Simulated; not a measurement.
# AlNa3Se6, PBEsol: a self-consistent calculation at fixed positions

Program: an electronic-structure code (development build), plane waves with its own PAW datasets. The cell is a known structure type with other elements put in, at an estimated volume. It was generated, and needn't be a real material.

## Input

Lengths are in Å, energies in eV and positions fractional. Keys for the starting density, mixing and convergence are left out.

```yaml
crystal:
  lattice:
    - [0.0, 6.66128, 0.0]
    - [3.334191, -3.33064, 4.712424]
    - [3.334191, 3.33064, -4.712424]
  atoms:
    - { symbol: Al, position: [0.0, 0.0, 0.0] }
    - { symbol: Na, position: [0.5, 0.5, 0.5] }
    - { symbol: Na, position: [0.7501, 0.2501, 0.7499] }
    - { symbol: Na, position: [0.2499, 0.7499, 0.2501] }
    - { symbol: Se, position: [0.2186, 0.2186, 0.7814] }
    - { symbol: Se, position: [0.7814, 0.7814, 0.2186] }
    - { symbol: Se, position: [0.216, 0.2335, 0.2335] }
    - { symbol: Se, position: [0.784, 0.7665, 0.7665] }
    - { symbol: Se, position: [0.784, 0.2335, 0.2335] }
    - { symbol: Se, position: [0.216, 0.7665, 0.7665] }
kpoints:
  mp_grid: { grid: [4, 4, 4], shift: [0.0, 0.0, 0.0] }
magnetization:
  spin_polarized: false
scf:
  occupations: { method: cold, width: 0.0125 }
  lower_state_search: "off"
hamiltonian:
  pseudopotentials: { kind: paw }
  xc: pbesol
basis:
  ecutwfc: 420
```

## Result

- Free energy: -37495.1596 eV per cell, -3749.5160 eV per atom (its zero depends on the PAW datasets)
- Energy extrapolated to zero smearing: -37495.1596 eV per cell
- Valence electrons: 126
- k-points at the start of the run: 18
- Spin: not polarised

Electrons near each atom are the smooth valence density's integral over a sphere (radii in Å: Al 1.40, Na 1.40, Se 1.40). The spheres may overlap, only waves up to 11 Å⁻¹ are summed, and the values aren't ionic charges.

| Atom | Electrons |
|---|---|
| Al 1 | 4.84 |
| Na 2 | 8.72 |
| Na 3 | 8.16 |
| Na 4 | 8.16 |
| Se 5 | 15.12 |
| Se 6 | 15.12 |
| Se 7 | 15.08 |
| Se 8 | 15.08 |
| Se 9 | 15.08 |
| Se 10 | 15.08 |

Long-wave Fourier components of the smooth valence density, as its integral over the cell times exp(-iG·r), in electrons:

| h k l | d, Å | Re | Im |
|---|---|---|---|
| 0 0 1 | 5.444 | 5.18 | 0.00 |
| 0 1 0 | 5.444 | 5.18 | 0.00 |
| 1 0 0 | 5.440 | 11.3 | 0.00 |
| 1 -1 1 | 5.440 | 11.3 | 0.00 |
| 1 -1 0 | 4.713 | 22.2 | 0.00 |
| 1 0 1 | 4.713 | 22.2 | 0.00 |
| 0 1 -1 | 4.712 | 23.1 | 0.00 |
| 0 1 1 | 3.334 | -0.53 | 0.00 |
| 1 0 -1 | 3.332 | 1.18 | 0.00 |
| 1 -2 1 | 3.332 | 1.18 | 0.00 |
| 1 -1 2 | 3.332 | 1.18 | 0.00 |
| 1 1 0 | 3.332 | 1.18 | 0.00 |
| 2 -1 1 | 3.331 | 2.49 | 0.00 |
| 1 0 2 | 2.843 | -10.5 | 0.00 |

This state isn't known to be the ground state.
